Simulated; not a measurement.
# Dy2Cr2H8, PBE: a self-consistent calculation at fixed positions

Program: an electronic-structure code (development build), plane waves with its own PAW datasets. The cell is a known structure type with other elements put in, then strained and with its atoms displaced. It was generated, and needn't be a real material.

## Input

Lengths are in Å, energies in eV and positions fractional. Keys for the starting density, mixing and convergence are left out.

```yaml
crystal:
  lattice:
    - [-3.571179, 3.525789, 3.33616]
    - [3.423404, -3.429264, 3.057461]
    - [3.579618, 3.437703, -3.226044]
  atoms:
    - { symbol: Dy, position: [0.975175, 0.971871, 0.977308] }
    - { symbol: Dy, position: [0.758394, 0.239154, 0.499598] }
    - { symbol: Cr, position: [0.531234, 0.513599, 0.004328] }
    - { symbol: Cr, position: [0.231897, 0.750146, 0.517572] }
    - { symbol: H, position: [0.551081, 0.353231, 0.194585] }
    - { symbol: H, position: [0.096981, 0.389603, 0.311673] }
    - { symbol: H, position: [0.145916, 0.346261, 0.822175] }
    - { symbol: H, position: [0.067486, 0.753447, 0.653913] }
    - { symbol: H, position: [0.20611, 0.922283, 0.334217] }
    - { symbol: H, position: [0.672232, 0.485974, 0.781032] }
    - { symbol: H, position: [0.629245, 0.93723, 0.690412] }
    - { symbol: H, position: [0.683609, 0.867234, 0.163898] }
kpoints:
  mp_grid: { grid: [4, 4, 4], shift: [0.0, 0.0, 0.5] }
magnetization:
  spin_polarized: false
scf:
  occupations: { method: fermi_dirac }
  lower_state_search: "off"
hamiltonian:
  pseudopotentials: { kind: paw }
  xc: pbe
basis:
  ecutwfc: 420
```

## Result

- Free energy: -28083.5305 eV per cell, -2340.2942 eV per atom (its zero depends on the PAW datasets)
- Energy extrapolated to zero smearing: -28082.5883 eV per cell
- Valence electrons: 76
- k-points at the start of the run: 32
- Spin: not polarised

Electrons near each atom are the smooth valence density's integral over a sphere (radii in Å: Dy 1.40, Cr 1.40, H 0.66). The spheres may overlap, only waves up to 11 Å⁻¹ are summed, and the values aren't ionic charges.

| Atom | Electrons |
|---|---|
| Dy 1 | 17.83 |
| Dy 2 | 17.82 |
| Cr 3 | 13.26 |
| Cr 4 | 13.40 |
| H 5 | 0.70 |
| H 6 | 0.67 |
| H 7 | 0.66 |
| H 8 | 0.78 |
| H 9 | 0.69 |
| H 10 | 0.69 |
| H 11 | 0.68 |
| H 12 | 0.72 |

Long-wave Fourier components of the smooth valence density, as its integral over the cell times exp(-iG·r), in electrons:

| h k l | d, Å | Re | Im |
|---|---|---|---|
| 0 0 1 | 4.944 | -0.40 | 3.29 |
| 1 -1 0 | 4.926 | 0.31 | -1.02 |
| 1 0 -1 | 4.832 | 0.80 | -1.88 |
| 1 0 0 | 4.780 | 6.76 | 9.39 |
| 0 1 -1 | 4.635 | 4.43 | 5.32 |
| 0 1 0 | 4.610 | 4.79 | -0.26 |
| 1 -1 -1 | 3.499 | 48.7 | -1.81 |
| 1 -1 1 | 3.481 | 48.6 | -0.89 |
| 1 1 -1 | 3.193 | -0.55 | -1.97 |
| 2 -1 -1 | 2.869 | 8.01 | 5.46 |
| 2 -1 0 | 2.853 | -1.52 | 2.05 |
| 1 0 -2 | 2.843 | 5.29 | 1.82 |
| 1 0 1 | 2.811 | 0.93 | 3.44 |
| 0 1 -2 | 2.796 | 1.14 | -3.08 |

This state isn't known to be the ground state.
